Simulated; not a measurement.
# Ru2Te4, PBE: a self-consistent calculation at fixed positions

Program: an electronic-structure code (development build), plane waves with its own PAW datasets. The cell is a known structure type with other elements put in, at an estimated volume. It was generated, and needn't be a real material.

## Input

Lengths are in Å, energies in eV and positions fractional. Keys for the starting density, mixing and convergence are left out.

```yaml
crystal:
  lattice:
    - [6.05737078, 0.0, 0.0]
    - [0.0, 6.05737078, 0.0]
    - [0.0, 0.0, 4.14030001]
  atoms:
    - { symbol: Ru, position: [0.0, 0.0, 0.0] }
    - { symbol: Ru, position: [0.5, 0.5, 0.5] }
    - { symbol: Te, position: [0.3066, 0.3066, 0.0] }
    - { symbol: Te, position: [0.1934, 0.8066, 0.5] }
    - { symbol: Te, position: [0.6934, 0.6934, 0.0] }
    - { symbol: Te, position: [0.8066, 0.1934, 0.5] }
kpoints:
  mp_grid: { grid: [3, 3, 4], shift: [0.0, 0.0, 0.0] }
magnetization:
  spin_polarized: false
scf:
  occupations: { method: fermi_dirac, width: 0.0647 }
hamiltonian:
  pseudopotentials: { kind: paw }
  xc: pbe
basis:
  ecutwfc: 420
```

## Result

- Free energy: -39677.2807 eV per cell, -6612.8801 eV per atom (its zero depends on the PAW datasets)
- Energy extrapolated to zero smearing: -39677.2549 eV per cell
- Valence electrons: 96
- k-points at the start of the run: 9
- Spin: not polarised

Electrons near each atom are the smooth valence density's integral over a sphere (radii in Å: Ru 1.40, Te 1.40). The spheres may overlap, only waves up to 11 Å⁻¹ are summed, and the values aren't ionic charges.

| Atom | Electrons |
|---|---|
| Ru 1 | 15.27 |
| Ru 2 | 15.27 |
| Te 3 | 14.13 |
| Te 4 | 14.13 |
| Te 5 | 14.13 |
| Te 6 | 14.13 |

Long-wave Fourier components of the smooth valence density, as its integral over the cell times exp(-iG·r), in electrons:

| h k l | d, Å | Re | Im |
|---|---|---|---|
| 1 1 0 | 4.283 | 30.4 | 0.00 |
| 1 -1 0 | 4.283 | 30.4 | 0.00 |
| 0 1 1 | 3.418 | 7.09 | 0.00 |
| 0 1 -1 | 3.418 | 7.09 | 0.00 |
| 1 0 1 | 3.418 | 7.09 | 0.00 |
| 1 0 -1 | 3.418 | 7.09 | 0.00 |
| 0 2 0 | 3.029 | -9.01 | 0.00 |
| 2 0 0 | 3.029 | -9.01 | 0.00 |
| 1 1 1 | 2.977 | -32.6 | 0.00 |
| 1 1 -1 | 2.977 | -32.6 | 0.00 |
| 1 -1 1 | 2.977 | 32.6 | 0.00 |
| 1 -1 -1 | 2.977 | 32.6 | 0.00 |
| 1 2 0 | 2.709 | 20.9 | 0.00 |
| 1 -2 0 | 2.709 | -20.9 | 0.00 |

This state isn't known to be the ground state.
